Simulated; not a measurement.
# SbV2B4, PBE: a self-consistent calculation at fixed positions

Program: an electronic-structure code (development build), plane waves with its own PAW datasets. The cell is a stack of two films. It was generated, and needn't be a real material.

## Input

Lengths are in Å, energies in eV and positions fractional. Keys for the starting density, mixing and convergence are left out.

```yaml
crystal:
  lattice:
    - [3.183748, 0.024094, 0.02077]
    - [0.811222, -2.946333, 0.025132]
    - [0.052168, -0.053834, 7.93616]
  atoms:
    - { symbol: Sb, position: [0.274272, 0.866059, 0.166905] }
    - { symbol: V, position: [0.973382, 0.658355, 0.540655] }
    - { symbol: V, position: [0.076938, 0.22166, 0.833394] }
    - { symbol: B, position: [0.534357, 0.28627, 0.596275] }
    - { symbol: B, position: [0.564074, 0.661588, 0.939239] }
    - { symbol: B, position: [0.568333, 0.242374, 0.392835] }
    - { symbol: B, position: [0.511179, 0.668349, 0.745091] }
kpoints:
  mp_grid: { grid: [6, 6, 3], shift: [0.5, 0.0, 0.0] }
magnetization:
  spin_polarized: false
scf:
  occupations: { method: fermi_dirac }
  lower_state_search: "off"
hamiltonian:
  pseudopotentials: { kind: paw }
  xc: pbe
basis:
  ecutwfc: 420
```

## Result

- Free energy: -12930.0546 eV per cell, -1847.1507 eV per atom (its zero depends on the PAW datasets)
- Energy extrapolated to zero smearing: -12930.0011 eV per cell
- Valence electrons: 53
- k-points at the start of the run: 54
- Spin: not polarised

Electrons near each atom are the smooth valence density's integral over a sphere (radii in Å: Sb 1.40, V 1.40, B 1.15). The spheres may overlap, only waves up to 11 Å⁻¹ are summed, and the values aren't ionic charges.

| Atom | Electrons |
|---|---|
| Sb 1 | 13.31 |
| V 2 | 13.05 |
| V 3 | 12.96 |
| B 4 | 3.75 |
| B 5 | 3.45 |
| B 6 | 2.97 |
| B 7 | 3.74 |

Long-wave Fourier components of the smooth valence density, as its integral over the cell times exp(-iG·r), in electrons:

| h k l | d, Å | Re | Im |
|---|---|---|---|
| 0 0 1 | 7.935 | -0.73 | 5.24 |
| 0 0 2 | 3.968 | -1.11 | -4.28 |
| 1 0 0 | 3.076 | 8.95 | -9.82 |
| 0 1 0 | 2.952 | 0.97 | 4.97 |
| 1 0 1 | 2.877 | -8.41 | -0.06 |
| 1 0 -1 | 2.859 | 0.58 | -15.0 |
| 0 1 1 | 2.779 | 16.0 | -10.0 |
| 0 1 -1 | 2.755 | -1.57 | 1.56 |
| 0 0 3 | 2.645 | -19.6 | 5.36 |
| 1 1 0 | 2.472 | -0.88 | -7.51 |
| 1 0 2 | 2.442 | -0.07 | 9.13 |
| 1 0 -2 | 2.420 | 6.42 | 4.27 |
| 0 1 2 | 2.384 | 6.49 | 3.64 |
| 1 1 1 | 2.373 | 6.17 | -19.6 |

This state isn't known to be the ground state.
